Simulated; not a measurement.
# MgPNi3, PBE: a self-consistent calculation at fixed positions

Program: an electronic-structure code (development build), plane waves with its own PAW datasets. The cell is a known structure type with other elements put in, then strained and with its atoms displaced. It was generated, and needn't be a real material.

## Input

Lengths are in Å, energies in eV and positions fractional. Keys for the starting density, mixing and convergence are left out.

```yaml
crystal:
  lattice:
    - [3.967364, 0.037675, -0.126465]
    - [0.037675, 4.132598, 0.064707]
    - [-0.126465, 0.064707, 4.029425]
  atoms:
    - { symbol: Mg, position: [0.000483, 0.009276, 0.002261] }
    - { symbol: P, position: [0.505544, 0.517383, 0.501574] }
    - { symbol: Ni, position: [0.971303, 0.483927, 0.497871] }
    - { symbol: Ni, position: [0.508881, 0.003765, 0.51009] }
    - { symbol: Ni, position: [0.485359, 0.496183, 0.00484] }
kpoints:
  mp_grid: { grid: [5, 4, 5], shift: [0.0, 0.5, 0.5] }
magnetization:
  spin_polarized: false
scf:
  occupations: { method: gaussian, width: 0.2425 }
  lower_state_search: "off"
hamiltonian:
  pseudopotentials: { kind: paw }
  xc: pbe
basis:
  ecutwfc: 420
```

## Result

- Free energy: -20199.0833 eV per cell, -4039.8167 eV per atom (its zero depends on the PAW datasets)
- Energy extrapolated to zero smearing: -20199.0457 eV per cell
- Valence electrons: 69
- k-points at the start of the run: 50
- Spin: not polarised

Electrons near each atom are the smooth valence density's integral over a sphere (radii in Å: Mg 1.40, P 1.39, Ni 1.38). The spheres may overlap, only waves up to 11 Å⁻¹ are summed, and the values aren't ionic charges.

| Atom | Electrons |
|---|---|
| Mg 1 | 8.89 |
| P 2 | 6.92 |
| Ni 3 | 18.28 |
| Ni 4 | 18.04 |
| Ni 5 | 18.14 |

Long-wave Fourier components of the smooth valence density, as its integral over the cell times exp(-iG·r), in electrons:

| h k l | d, Å | Re | Im |
|---|---|---|---|
| 0 1 0 | 4.130 | -10.2 | -2.44 |
| 0 0 1 | 4.022 | -10.1 | 0.21 |
| 1 0 0 | 3.961 | -10.2 | 2.29 |
| 0 1 1 | 2.930 | -4.85 | 2.08 |
| 1 0 -1 | 2.916 | -4.49 | -3.79 |
| 1 1 0 | 2.888 | -4.34 | -1.83 |
| 0 1 -1 | 2.836 | -4.82 | -0.58 |
| 1 -1 0 | 2.830 | -4.80 | 0.77 |
| 1 0 1 | 2.736 | -4.63 | -5.07 |
| 1 -1 -1 | 2.392 | 41.2 | 2.74 |
| 1 1 -1 | 2.373 | 40.5 | 4.57 |
| 1 1 1 | 2.320 | 39.9 | 2.44 |
| 1 -1 1 | 2.244 | 39.6 | 0.63 |
| 0 2 0 | 2.065 | 38.3 | 1.39 |

This state isn't known to be the ground state.
